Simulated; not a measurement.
# MnV2O5, PBE: a self-consistent calculation at fixed positions

Program: an electronic-structure code (development build), plane waves with its own PAW datasets. The cell is a crystal's, with a point defect. It was generated, and needn't be a real material.

## Input

Lengths are in Å, energies in eV and positions fractional. Keys for the starting density, mixing and convergence are left out.

```yaml
crystal:
  lattice:
    - [-0.065915, 3.621845, 0.025459]
    - [4.614719, -1.897525, -0.006902]
    - [2.560352, -0.093496, -6.218148]
  atoms:
    - { symbol: Mn, position: [0.005476, 0.997637, 0.999237] }
    - { symbol: V, position: [0.817961, 0.620847, 0.636898] }
    - { symbol: V, position: [0.185042, 0.372186, 0.35549] }
    - { symbol: O, position: [0.640331, 0.315113, 0.875793] }
    - { symbol: O, position: [0.329897, 0.683689, 0.108114] }
    - { symbol: O, position: [0.960667, 0.943858, 0.694541] }
    - { symbol: O, position: [0.693607, 0.394513, 0.456843] }
    - { symbol: O, position: [0.307397, 0.603109, 0.573104] }
kpoints:
  mp_grid: { grid: [6, 4, 3], shift: [0.0, 0.5, 0.0] }
magnetization:
  spin_polarized: false
scf:
  occupations: { method: fermi_dirac }
  lower_state_search: "off"
hamiltonian:
  pseudopotentials: { kind: paw }
  xc: pbe
basis:
  ecutwfc: 420
```

## Result

- Free energy: -12559.8667 eV per cell, -1569.9833 eV per atom (its zero depends on the PAW datasets)
- Energy extrapolated to zero smearing: -12559.6469 eV per cell
- Valence electrons: 71
- k-points at the start of the run: 36
- Spin: not polarised

Electrons near each atom are the smooth valence density's integral over a sphere (radii in Å: Mn 1.40, V 1.40, O 0.95). The spheres may overlap, only waves up to 11 Å⁻¹ are summed, and the values aren't ionic charges.

| Atom | Electrons |
|---|---|
| Mn 1 | 13.95 |
| V 2 | 14.63 |
| V 3 | 12.92 |
| O 4 | 5.67 |
| O 5 | 5.63 |
| O 6 | 5.71 |
| O 7 | 5.76 |
| O 8 | 5.75 |

Long-wave Fourier components of the smooth valence density, as its integral over the cell times exp(-iG·r), in electrons:

| h k l | d, Å | Re | Im |
|---|---|---|---|
| 0 0 1 | 6.221 | -4.92 | 6.47 |
| 0 1 1 | 4.353 | 15.7 | 3.86 |
| 0 1 0 | 4.238 | -9.56 | 1.60 |
| 1 -1 0 | 3.364 | 14.1 | -1.64 |
| 1 0 0 | 3.295 | 13.8 | 0.18 |
| 1 -1 -1 | 3.186 | -10.7 | -3.73 |
| 0 1 2 | 3.139 | 28.3 | -1.72 |
| 0 0 2 | 3.111 | 11.3 | -4.16 |
| 1 0 1 | 3.088 | -10.8 | 1.36 |
| 0 1 -1 | 3.011 | 27.1 | -3.19 |
| 1 -1 1 | 2.775 | 17.5 | 3.80 |
| 1 0 -1 | 2.762 | 17.5 | -4.70 |
| 1 -1 -2 | 2.497 | 4.97 | 0.18 |
| 1 0 2 | 2.431 | 5.02 | -2.88 |

This state isn't known to be the ground state.
